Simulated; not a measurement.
# Gd3NGe, PBE: a self-consistent calculation at fixed positions

Program: an electronic-structure code (development build), plane waves with its own PAW datasets. The cell is disordered. It was generated, and needn't be a real material.

## Input

Lengths are in Å, energies in eV and positions fractional. Keys for the starting density, mixing and convergence are left out.

```yaml
crystal:
  lattice:
    - [5.273512, -0.70454, -0.795026]
    - [-0.23418, 4.560119, 0.510401]
    - [-1.09522, 0.170107, 5.205021]
  atoms:
    - { symbol: Gd, position: [0.274414, 0.418756, 0.247077] }
    - { symbol: Gd, position: [0.76166, 0.918066, 0.973498] }
    - { symbol: Gd, position: [0.122209, 0.773734, 0.644873] }
    - { symbol: "N", position: [0.401031, 0.279773, 0.76152] }
    - { symbol: Ge, position: [0.776776, 0.361001, 0.289113] }
kpoints:
  mp_grid: { grid: [4, 4, 4], shift: [0.5, 0.0, 0.5] }
magnetization:
  spin_polarized: false
scf:
  occupations: { method: fermi_dirac }
  lower_state_search: "off"
hamiltonian:
  pseudopotentials: { kind: paw }
  xc: pbe
basis:
  ecutwfc: 420
```

## Result

- Free energy: -32655.0149 eV per cell, -6531.0030 eV per atom (its zero depends on the PAW datasets)
- Energy extrapolated to zero smearing: -32653.8919 eV per cell
- Valence electrons: 73
- k-points at the start of the run: 32
- Spin: not polarised

Electrons near each atom are the smooth valence density's integral over a sphere (radii in Å: Gd 1.40, N 1.02, Ge 1.40). The spheres may overlap, only waves up to 11 Å⁻¹ are summed, and the values aren't ionic charges.

| Atom | Electrons |
|---|---|
| Gd 1 | 15.99 |
| Gd 2 | 15.93 |
| Gd 3 | 15.95 |
| N 4 | 4.50 |
| Ge 5 | 13.11 |

Long-wave Fourier components of the smooth valence density, as its integral over the cell times exp(-iG·r), in electrons:

| h k l | d, Å | Re | Im |
|---|---|---|---|
| 1 0 0 | 4.977 | 7.61 | -0.54 |
| 0 0 1 | 4.964 | 2.97 | -8.02 |
| 0 1 0 | 4.487 | -6.33 | 0.34 |
| 1 0 -1 | 4.297 | -11.1 | 11.3 |
| 1 -1 0 | 3.624 | 0.70 | 1.53 |
| 1 -1 -1 | 3.494 | 0.39 | 16.9 |
| 0 1 1 | 3.487 | -9.47 | 19.4 |
| 0 1 -1 | 3.190 | 28.7 | -17.9 |
| 1 1 0 | 3.102 | 5.03 | 22.2 |
| 1 0 1 | 3.047 | 0.46 | 15.6 |
| 1 1 -1 | 2.820 | -3.94 | 5.44 |
| 2 0 -1 | 2.595 | -17.2 | -9.80 |
| 1 0 -2 | 2.590 | 14.9 | 19.2 |
| 1 -1 1 | 2.569 | 19.8 | 13.6 |

This state isn't known to be the ground state.
